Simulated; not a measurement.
# Au3Sc3Mg3, PBE: a self-consistent calculation at fixed positions

Program: an electronic-structure code (development build), plane waves with its own PAW datasets. The cell is a known structure type with other elements put in, at an estimated volume. It was generated, and needn't be a real material.

## Input

Lengths are in Å, energies in eV and positions fractional. Keys for the starting density, mixing and convergence are left out.

```yaml
crystal:
  lattice:
    - [7.310611, 0.0, 0.0]
    - [-3.655306, 6.331179, 0.0]
    - [0.0, 0.0, 3.938432]
  atoms:
    - { symbol: Au, position: [0.3333, 0.6667, 0.5] }
    - { symbol: Au, position: [0.6667, 0.3333, 0.5] }
    - { symbol: Sc, position: [0.41365, 0.0, 0.0] }
    - { symbol: Sc, position: [0.58635, 0.58635, 0.0] }
    - { symbol: Sc, position: [0.0, 0.41365, 0.0] }
    - { symbol: Au, position: [0.0, 0.0, 0.0] }
    - { symbol: Mg, position: [0.7574, 0.0, 0.5] }
    - { symbol: Mg, position: [0.2426, 0.2426, 0.5] }
    - { symbol: Mg, position: [0.0, 0.7574, 0.5] }
kpoints:
  mp_grid: { grid: [3, 3, 5], shift: [0.0, 0.0, 0.0] }
magnetization:
  spin_polarized: false
scf:
  occupations: { method: fermi_dirac }
  lower_state_search: "off"
hamiltonian:
  pseudopotentials: { kind: paw }
  xc: pbe
basis:
  ecutwfc: 420
```

## Result

- Free energy: -51632.3309 eV per cell, -5736.9257 eV per atom (its zero depends on the PAW datasets)
- Energy extrapolated to zero smearing: -51632.1931 eV per cell
- Valence electrons: 120
- k-points at the start of the run: 12
- Spin: not polarised

Electrons near each atom are the smooth valence density's integral over a sphere (radii in Å: Au 1.40, Sc 1.40, Mg 1.40). The spheres may overlap, only waves up to 11 Å⁻¹ are summed, and the values aren't ionic charges.

| Atom | Electrons |
|---|---|
| Au 1 | 17.93 |
| Au 2 | 17.93 |
| Sc 3 | 9.39 |
| Sc 4 | 9.39 |
| Sc 5 | 9.39 |
| Au 6 | 18.06 |
| Mg 7 | 9.16 |
| Mg 8 | 9.17 |
| Mg 9 | 9.16 |

Long-wave Fourier components of the smooth valence density, as its integral over the cell times exp(-iG·r), in electrons:

| h k l | d, Å | Re | Im |
|---|---|---|---|
| 0 1 0 | 6.331 | 3.16 | 0.00 |
| 1 0 0 | 6.331 | 3.16 | 0.00 |
| 1 -1 0 | 6.331 | 3.14 | 0.00 |
| 0 0 1 | 3.938 | -15.1 | 0.00 |
| 1 1 0 | 3.655 | 24.8 | 0.76 |
| 1 -2 0 | 3.655 | 24.8 | 0.76 |
| 2 -1 0 | 3.655 | 24.8 | -0.76 |
| 0 1 1 | 3.344 | 12.6 | 0.00 |
| 0 1 -1 | 3.344 | 12.6 | 0.00 |
| 1 0 1 | 3.344 | 12.6 | 0.00 |
| 1 0 -1 | 3.344 | 12.6 | 0.00 |
| 1 -1 1 | 3.344 | 12.6 | 0.00 |
| 1 -1 -1 | 3.344 | 12.6 | 0.00 |
| 0 2 0 | 3.166 | 5.41 | 0.00 |

This state isn't known to be the ground state.
